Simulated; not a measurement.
# LaF6Ti, PBE with spin-orbit coupling: a self-consistent calculation at fixed positions

Program: an electronic-structure code (development build), plane waves with its own PAW datasets. The cell is a known structure type with other elements put in, at an estimated volume. It was generated, and needn't be a real material.

## Input

Lengths are in Å, energies in eV and positions fractional. Keys for the starting density, mixing and convergence are left out.

```yaml
crystal:
  lattice:
    - [2.660652, 4.608382, 0.0]
    - [-2.660652, 4.608382, 0.0]
    - [-2.660652, 1.536124, 4.986369]
  atoms:
    - { symbol: La, position: [0.5, 0.0, 0.5] }
    - { symbol: F, position: [0.249, 0.846, 0.79] }
    - { symbol: F, position: [0.905, 0.459, 0.79] }
    - { symbol: F, position: [0.636, 0.115, 0.79] }
    - { symbol: F, position: [0.751, 0.154, 0.21] }
    - { symbol: F, position: [0.095, 0.541, 0.21] }
    - { symbol: F, position: [0.364, 0.885, 0.21] }
    - { symbol: Ti, position: [0.0, 0.0, 0.0], spin: 1, spin_axis: [-0.45428, 0.26228, 0.85137] }
kpoints:
  mp_grid: { grid: [4, 5, 4], shift: [0.0, 0.5, 0.5] }
magnetization:
  noncollinear: true
  spin_orbit: true
scf:
  occupations: { method: fermi_dirac }
hamiltonian:
  pseudopotentials: { kind: paw_fr }
  xc: pbe
basis:
  ecutwfc: 420
```

## Result

- Free energy: -13617.6522 eV per cell, -1702.2065 eV per atom (its zero depends on the PAW datasets)
- Energy extrapolated to zero smearing: -13617.5814 eV per cell
- Valence electrons: 65
- k-points at the start of the run: 40
- Spin: spinor wavefunctions
- Total spin moment of the cell: about (-0.5, 0.3, 0.8) μB

Electrons near each atom are the smooth valence density's integral over a sphere (radii in Å: La 1.40, F 0.96, Ti 1.40). The spheres may overlap, only waves up to 11 Å⁻¹ are summed, and the values aren't ionic charges. The spin moments are the program's own, under a smooth weight round each atom that overlaps its neighbours', so an atom can show some of a neighbour's spin and they needn't add up to the total.

| Atom | Electrons | Spin moment (x, y, z), μB |
|---|---|---|
| La 1 | 8.32 | -0.01, 0.00, 0.01 |
| F 2 | 6.76 | -0.03, 0.01, 0.05 |
| F 3 | 6.76 | -0.03, 0.01, 0.05 |
| F 4 | 6.76 | -0.03, 0.01, 0.05 |
| F 5 | 6.76 | -0.03, 0.01, 0.05 |
| F 6 | 6.76 | -0.03, 0.01, 0.05 |
| F 7 | 6.76 | -0.03, 0.01, 0.05 |
| Ti 8 | 11.85 | -0.36, 0.21, 0.67 |

Long-wave Fourier components of the smooth valence density, as its integral over the cell times exp(-iG·r), in electrons:

| h k l | d, Å | Re | Im |
|---|---|---|---|
| 0 0 1 | 4.986 | 12.1 | 0.00 |
| 0 1 1 | 4.404 | 4.76 | 0.00 |
| 1 0 0 | 4.404 | 4.76 | 0.00 |
| 1 1 0 | 4.404 | 4.76 | 0.00 |
| 0 1 0 | 3.924 | 18.6 | 0.00 |
| 1 0 -1 | 3.924 | 18.6 | 0.00 |
| 1 1 1 | 3.924 | 18.6 | 0.00 |
| 1 1 -1 | 2.904 | 8.02 | 0.00 |
| 0 1 2 | 2.904 | 8.02 | 0.00 |
| 1 0 1 | 2.904 | 8.02 | 0.00 |
| 1 -1 -1 | 2.661 | -4.75 | 0.00 |
| 1 2 1 | 2.661 | -4.75 | 0.00 |
| 2 1 0 | 2.661 | -4.75 | 0.00 |
| 0 1 -1 | 2.509 | 3.22 | 0.00 |

This state isn't known to be the ground state.
